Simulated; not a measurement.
# BiN2Th2, PBE: a self-consistent calculation at fixed positions

Program: an electronic-structure code (development build), plane waves with its own PAW datasets. The cell matches entry 2106253 of the Crystallography Open Database, at 0.972 times its volume per atom.

## Input

Lengths are in Å, energies in eV and positions fractional. Keys for the starting density, mixing and convergence are left out.

```yaml
crystal:
  lattice:
    - [0.0, 4.037058, 0.0]
    - [4.037058, 0.0, 0.0]
    - [2.018529, 2.018529, -6.746593]
  atoms:
    - { symbol: Bi, position: [0.0, 0.0, 0.0] }
    - { symbol: "N", position: [0.25, 0.75, 0.5] }
    - { symbol: "N", position: [0.75, 0.25, 0.5] }
    - { symbol: Th, position: [0.344, 0.344, 0.312] }
    - { symbol: Th, position: [0.656, 0.656, 0.688] }
kpoints:
  mp_grid: { grid: [5, 5, 3], shift: [0.0, 0.0, 0.5] }
magnetization:
  spin_polarized: false
scf:
  occupations: { method: fermi_dirac }
  lower_state_search: "off"
hamiltonian:
  pseudopotentials: { kind: paw }
  xc: pbe
basis:
  ecutwfc: 420
```

## Result

- Free energy: -39638.9839 eV per cell, -7927.7968 eV per atom (its zero depends on the PAW datasets)
- Energy extrapolated to zero smearing: -39638.9523 eV per cell
- Valence electrons: 49
- k-points at the start of the run: 24
- Spin: not polarised

Electrons near each atom are the smooth valence density's integral over a sphere (radii in Å: Bi 1.40, N 1.02, Th 1.40). The spheres may overlap, only waves up to 11 Å⁻¹ are summed, and the values aren't ionic charges.

| Atom | Electrons |
|---|---|
| Bi 1 | 12.95 |
| N 2 | 4.92 |
| N 3 | 4.92 |
| Th 4 | 8.66 |
| Th 5 | 8.66 |

Long-wave Fourier components of the smooth valence density, as its integral over the cell times exp(-iG·r), in electrons:

| h k l | d, Å | Re | Im |
|---|---|---|---|
| 0 0 1 | 6.747 | -3.65 | 0.00 |
| 0 1 0 | 3.868 | 3.55 | 0.00 |
| 0 1 1 | 3.868 | 3.55 | 0.00 |
| 1 0 0 | 3.868 | 3.55 | 0.00 |
| 1 0 1 | 3.868 | 3.55 | 0.00 |
| 0 0 2 | 3.373 | 9.81 | 0.00 |
| 0 1 2 | 3.004 | 15.5 | 0.00 |
| 0 1 -1 | 3.004 | 15.5 | 0.00 |
| 1 0 2 | 3.004 | 15.5 | 0.00 |
| 1 0 -1 | 3.004 | 15.5 | 0.00 |
| 1 1 1 | 2.855 | 7.66 | 0.00 |
| 1 -1 0 | 2.855 | 7.66 | 0.00 |
| 1 1 0 | 2.629 | 10.7 | 0.00 |
| 1 1 2 | 2.629 | 10.7 | 0.00 |

This state isn't known to be the ground state.
